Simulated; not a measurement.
# LaCo5, r2SCAN: a self-consistent calculation at fixed positions

Program: an electronic-structure code (development build), plane waves with its own PAW datasets. The cell is a known structure type with other elements put in, then strained and with its atoms displaced. It was generated, and needn't be a real material.

## Input

Lengths are in Å, energies in eV and positions fractional. Keys for the starting density, mixing and convergence are left out.

```yaml
crystal:
  lattice:
    - [5.009531, 0.046804, 0.012967]
    - [-2.464233, 4.292777, -0.011371]
    - [0.010276, -0.004473, 3.976848]
  atoms:
    - { symbol: La, position: [0.985643, 0.996666, 0.013711] }
    - { symbol: Co, position: [0.296794, 0.653216, 0.003509] }
    - { symbol: Co, position: [0.699189, 0.34412, 0.018372] }
    - { symbol: Co, position: [0.47806, 0.983838, 0.507314] }
    - { symbol: Co, position: [0.507195, 0.489602, 0.528274] }
    - { symbol: Co, position: [0.985421, 0.498468, 0.441229] }
kpoints:
  mp_grid: { grid: [4, 4, 5], shift: [0.0, 0.5, 0.5] }
magnetization:
  spin_polarized: false
scf:
  occupations: { method: fermi_dirac }
  lower_state_search: "off"
hamiltonian:
  pseudopotentials: { kind: paw }
  xc: r2scan
basis:
  ecutwfc: 500
```

## Result

- Free energy: -31919.6623 eV per cell, -5319.9437 eV per atom (its zero depends on the PAW datasets)
- Energy extrapolated to zero smearing: -31919.4608 eV per cell
- Valence electrons: 96
- k-points at the start of the run: 40
- Spin: not polarised

Electrons near each atom are the smooth valence density's integral over a sphere (radii in Å: La 1.40, Co 1.39). The spheres may overlap, only waves up to 11 Å⁻¹ are summed, and the values aren't ionic charges.

| Atom | Electrons |
|---|---|
| La 1 | 8.38 |
| Co 2 | 16.98 |
| Co 3 | 17.11 |
| Co 4 | 16.87 |
| Co 5 | 16.85 |
| Co 6 | 17.21 |

Long-wave Fourier components of the smooth valence density, as its integral over the cell times exp(-iG·r), in electrons:

| h k l | d, Å | Re | Im |
|---|---|---|---|
| 1 0 0 | 4.368 | -16.8 | 0.47 |
| 0 1 0 | 4.316 | -24.6 | 0.39 |
| 1 -1 0 | 4.297 | -26.1 | -2.96 |
| 0 0 1 | 3.977 | -7.10 | -4.44 |
| 1 0 1 | 2.946 | 10.9 | -6.82 |
| 1 0 -1 | 2.936 | 7.85 | 7.34 |
| 0 1 -1 | 2.928 | 2.19 | -3.84 |
| 1 -1 1 | 2.927 | -0.69 | 9.87 |
| 0 1 1 | 2.921 | 0.33 | 3.19 |
| 1 -1 -1 | 2.911 | 1.28 | -3.81 |
| 1 1 0 | 2.515 | 13.5 | -2.87 |
| 2 -1 0 | 2.504 | 12.7 | 2.56 |
| 1 -2 0 | 2.475 | 13.9 | 3.59 |
| 2 0 0 | 2.184 | 15.2 | 3.66 |

This state isn't known to be the ground state.
